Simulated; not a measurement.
# Sm4Co4Si2C2, PBE: a self-consistent calculation at fixed positions

Program: an electronic-structure code (development build), plane waves with its own PAW datasets. The cell is a known structure type with other elements put in, at an estimated volume. It was generated, and needn't be a real material.

## Input

Lengths are in Å, energies in eV and positions fractional. Keys for the starting density, mixing and convergence are left out.

```yaml
crystal:
  lattice:
    - [1.96294657, 3.00708665, 4.39318972]
    - [-5.88883774, 3.00708665, 4.39318972]
    - [1.96294558, 3.00708665, -4.39318972]
  atoms:
    - { symbol: Sm, position: [0.05941, 0.25, 0.69059], spin: 5.0 }
    - { symbol: Sm, position: [0.55941, 0.75, 0.69059], spin: 5.0 }
    - { symbol: Sm, position: [0.44059, 0.25, 0.30941], spin: 5.0 }
    - { symbol: Sm, position: [0.94059, 0.75, 0.30941], spin: 5.0 }
    - { symbol: Co, position: [0.14745, 0.64745, 0.7949], spin: 3.0 }
    - { symbol: Co, position: [0.64745, 0.14745, 0.7949], spin: 3.0 }
    - { symbol: Co, position: [0.35255, 0.85255, 0.2051], spin: 3.0 }
    - { symbol: Co, position: [0.85255, 0.35255, 0.2051], spin: 3.0 }
    - { symbol: Si, position: [0.0, 0.0, 0.0] }
    - { symbol: Si, position: [0.5, 0.5, 0.0] }
    - { symbol: C, position: [0.0, 0.5, 0.5] }
    - { symbol: C, position: [0.5, 0.0, 0.5] }
kpoints:
  mp_grid: { grid: [4, 3, 4], shift: [0.0, 0.0, 0.5] }
magnetization:
  spin_polarized: true
scf:
  occupations: { method: fermi_dirac, width: 0.0217 }
hamiltonian:
  pseudopotentials: { kind: paw }
  xc: pbe
total_charge: -2
basis:
  ecutwfc: 420
```

## Result

- Free energy: -55233.8104 eV per cell, -4602.8175 eV per atom (its zero depends on the PAW datasets)
- Energy extrapolated to zero smearing: -55233.7787 eV per cell
- Valence electrons: 150
- k-points at the start of the run: 24
- Spin: collinear
- Total spin moment of the cell: about 23.9 μB

Electrons near each atom are the smooth valence density's integral over a sphere (radii in Å: Sm 1.40, Co 1.39, Si 1.40, C 1.06). The spheres may overlap, only waves up to 11 Å⁻¹ are summed, and the values aren't ionic charges. The spin moments are the program's own, from other spheres that don't overlap.

| Atom | Electrons | Spin moment, μB |
|---|---|---|
| Sm 1 | 13.94 | 5.47 |
| Sm 2 | 13.94 | 5.47 |
| Sm 3 | 13.94 | 5.47 |
| Sm 4 | 13.94 | 5.47 |
| Co 5 | 17.47 | 0.03 |
| Co 6 | 17.47 | 0.03 |
| Co 7 | 17.47 | 0.03 |
| Co 8 | 17.47 | 0.03 |
| Si 9 | 3.69 | -0.02 |
| Si 10 | 3.69 | -0.02 |
| C 11 | 4.07 | -0.02 |
| C 12 | 4.07 | -0.02 |

Long-wave Fourier components of the smooth valence density, as its integral over the cell times exp(-iG·r), in electrons:

| h k l | d, Å | Re | Im |
|---|---|---|---|
| 1 1 0 | 4.963 | -2.77 | 0.00 |
| 0 0 1 | 4.963 | -2.77 | 0.00 |
| 1 1 -1 | 4.393 | 35.6 | 0.00 |
| 0 2 -1 | 3.584 | -42.3 | 0.00 |
| 1 -1 0 | 3.584 | -42.3 | 0.00 |
| 0 2 0 | 3.288 | -44.8 | 0.00 |
| 1 -1 1 | 3.288 | -44.8 | 0.00 |
| 1 1 1 | 3.007 | -0.72 | 0.00 |
| 2 2 -1 | 2.633 | 37.8 | 0.00 |
| 1 1 -2 | 2.633 | 37.8 | 0.00 |
| 1 3 -1 | 2.632 | 14.8 | 0.00 |
| 1 -1 -1 | 2.632 | 14.8 | 0.00 |
| 0 2 -2 | 2.632 | 14.8 | 0.00 |
| 2 0 0 | 2.632 | 14.8 | 0.00 |

This state isn't known to be the ground state. An open f shell has many self-consistent states, and a run often ends in a higher one.
